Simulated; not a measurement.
# Cs2Pt4Al, a composed functional: a self-consistent calculation at fixed positions

Program: an electronic-structure code (development build), plane waves with its own PAW datasets. The cell is a known structure type with other elements put in, then strained and with its atoms displaced. It was generated, and needn't be a real material.

## Input

Lengths are in Å, energies in eV and positions fractional. Keys for the starting density, mixing and convergence are left out.

```yaml
crystal:
  lattice:
    - [-0.015785, 4.801741, -0.061429]
    - [4.678554, -0.015785, -0.003503]
    - [2.337363, 2.497835, -8.021462]
  atoms:
    - { symbol: Cs, position: [0.328435, 0.326144, 0.288749] }
    - { symbol: Cs, position: [0.663735, 0.649219, 0.701663] }
    - { symbol: Pt, position: [0.490363, 0.987173, 0.022617] }
    - { symbol: Pt, position: [0.003668, 0.474458, 0.008816] }
    - { symbol: Al, position: [0.000716, 0.006048, 0.014233] }
    - { symbol: Pt, position: [0.148739, 0.125823, 0.712401] }
    - { symbol: Pt, position: [0.890069, 0.855495, 0.291362] }
kpoints:
  mp_grid: { grid: [2, 2, 1], shift: [0, 0, 0] }
magnetization:
  spin_polarized: false
scf:
  occupations: { method: cold, width: 0.0743 }
hamiltonian:
  pseudopotentials: { kind: paw }
  xc:
    exchange: pbe
    correlation: pbe
    exx: { coeff: 0.111, omega: 0.256 }
basis:
  ecutwfc: 420
```

## Result

The hybrid ran on the mesh above. Its free energy and density were then corrected to a 4×4×3 mesh, by adding the change that a PBE run showed between the two meshes.

- Free energy: -61976.3056 eV per cell, -8853.7579 eV per atom (its zero depends on the PAW datasets)
- Valence electrons: 93
- k-points at the start of the run: 4
- Spin: not polarised

Electrons near each atom are the smooth valence density's integral over a sphere (radii in Å: Cs 1.40, Pt 1.40, Al 1.40). The spheres may overlap, only waves up to 11 Å⁻¹ are summed, and the values aren't ionic charges.

| Atom | Electrons |
|---|---|
| Cs 1 | 6.75 |
| Cs 2 | 6.71 |
| Pt 3 | 16.94 |
| Pt 4 | 16.99 |
| Al 5 | 3.42 |
| Pt 6 | 16.86 |
| Pt 7 | 16.98 |

Long-wave Fourier components of the smooth valence density, as its integral over the cell times exp(-iG·r), in electrons:

| h k l | d, Å | Re | Im |
|---|---|---|---|
| 0 0 1 | 7.987 | 23.4 | -3.52 |
| 1 0 1 | 4.630 | 9.22 | -2.57 |
| 1 0 0 | 4.565 | 15.8 | -3.77 |
| 0 1 1 | 4.492 | 10.5 | -2.58 |
| 0 1 0 | 4.488 | 14.8 | -0.58 |
| 0 0 2 | 3.994 | -4.55 | -5.41 |
| 1 0 2 | 3.612 | -15.5 | 5.00 |
| 1 0 -1 | 3.520 | -12.8 | 0.33 |
| 0 1 2 | 3.517 | -15.7 | -3.24 |
| 0 1 -1 | 3.512 | -13.6 | -1.10 |
| 1 -1 0 | 3.362 | 7.90 | -2.20 |
| 1 1 1 | 3.339 | 7.42 | -1.99 |
| 1 -1 1 | 3.117 | -29.1 | 5.73 |
| 1 1 2 | 3.102 | -30.9 | 1.83 |

This state isn't known to be the ground state.
